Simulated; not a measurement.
# Se4GeHgCu2, a composed functional: a self-consistent calculation at fixed positions

Program: an electronic-structure code (development build), plane waves with its own PAW datasets. The cell is a known structure type with other elements put in, at an estimated volume. It was generated, and needn't be a real material.

## Input

Lengths are in Å, energies in eV and positions fractional. Keys for the starting density, mixing and convergence are left out.

```yaml
crystal:
  lattice:
    - [0.0, 5.773437, 0.0]
    - [5.773437, 0.0, 0.0]
    - [2.886718, 2.886718, -5.546016]
  atoms:
    - { symbol: Se, position: [0.4, 0.4, 0.7358] }
    - { symbol: Se, position: [0.6, 0.1358, 0.2642] }
    - { symbol: Se, position: [0.8642, 0.8642, 0.7358] }
    - { symbol: Se, position: [0.1358, 0.6, 0.2642] }
    - { symbol: Ge, position: [0.5, 0.5, 0.0] }
    - { symbol: Hg, position: [0.0, 0.0, 0.0] }
    - { symbol: Cu, position: [0.75, 0.25, 0.5] }
    - { symbol: Cu, position: [0.25, 0.75, 0.5] }
kpoints:
  mp_grid: { grid: [4, 4, 3], shift: [0.0, 0.0, 0.0] }
magnetization:
  spin_polarized: false
scf:
  occupations: { method: fermi_dirac }
  lower_state_search: "off"
hamiltonian:
  pseudopotentials: { kind: paw }
  xc:
    exchange: { pbe: { weight: 1.0, kappa: 0.617, mu: 0.123 } }
    correlation: lyp
basis:
  ecutwfc: 420
```

## Result

- Free energy: -52711.5551 eV per cell, -6588.9444 eV per atom (its zero depends on the PAW datasets)
- Energy extrapolated to zero smearing: -52711.5425 eV per cell
- Valence electrons: 136
- k-points at the start of the run: 17
- Spin: not polarised

Electrons near each atom are the smooth valence density's integral over a sphere (radii in Å: Se 1.40, Ge 1.40, Hg 1.40, Cu 1.40). The spheres may overlap, only waves up to 11 Å⁻¹ are summed, and the values aren't ionic charges.

| Atom | Electrons |
|---|---|
| Se 1 | 15.11 |
| Se 2 | 15.11 |
| Se 3 | 15.11 |
| Se 4 | 15.11 |
| Ge 5 | 13.05 |
| Hg 6 | 18.63 |
| Cu 7 | 18.56 |
| Cu 8 | 18.56 |

Long-wave Fourier components of the smooth valence density, as its integral over the cell times exp(-iG·r), in electrons:

| h k l | d, Å | Re | Im |
|---|---|---|---|
| 0 0 1 | 5.546 | -10.5 | 0.00 |
| 0 1 0 | 5.121 | 0.62 | 0.00 |
| 0 1 1 | 5.121 | 0.62 | 0.00 |
| 1 0 0 | 5.121 | 0.62 | 0.00 |
| 1 0 1 | 5.121 | 0.62 | 0.00 |
| 1 -1 0 | 4.082 | -5.72 | 0.00 |
| 1 1 1 | 4.082 | -5.72 | 0.00 |
| 1 1 2 | 3.288 | 53.7 | -45.2 |
| 1 -1 1 | 3.288 | 53.7 | 45.2 |
| 1 -1 -1 | 3.288 | 53.7 | -45.2 |
| 1 1 0 | 3.288 | 53.7 | 45.2 |
| 0 1 -1 | 3.114 | 7.11 | 0.00 |
| 1 0 -1 | 3.114 | 7.11 | 0.00 |
| 0 1 2 | 3.114 | 7.11 | 0.00 |

This state isn't known to be the ground state.
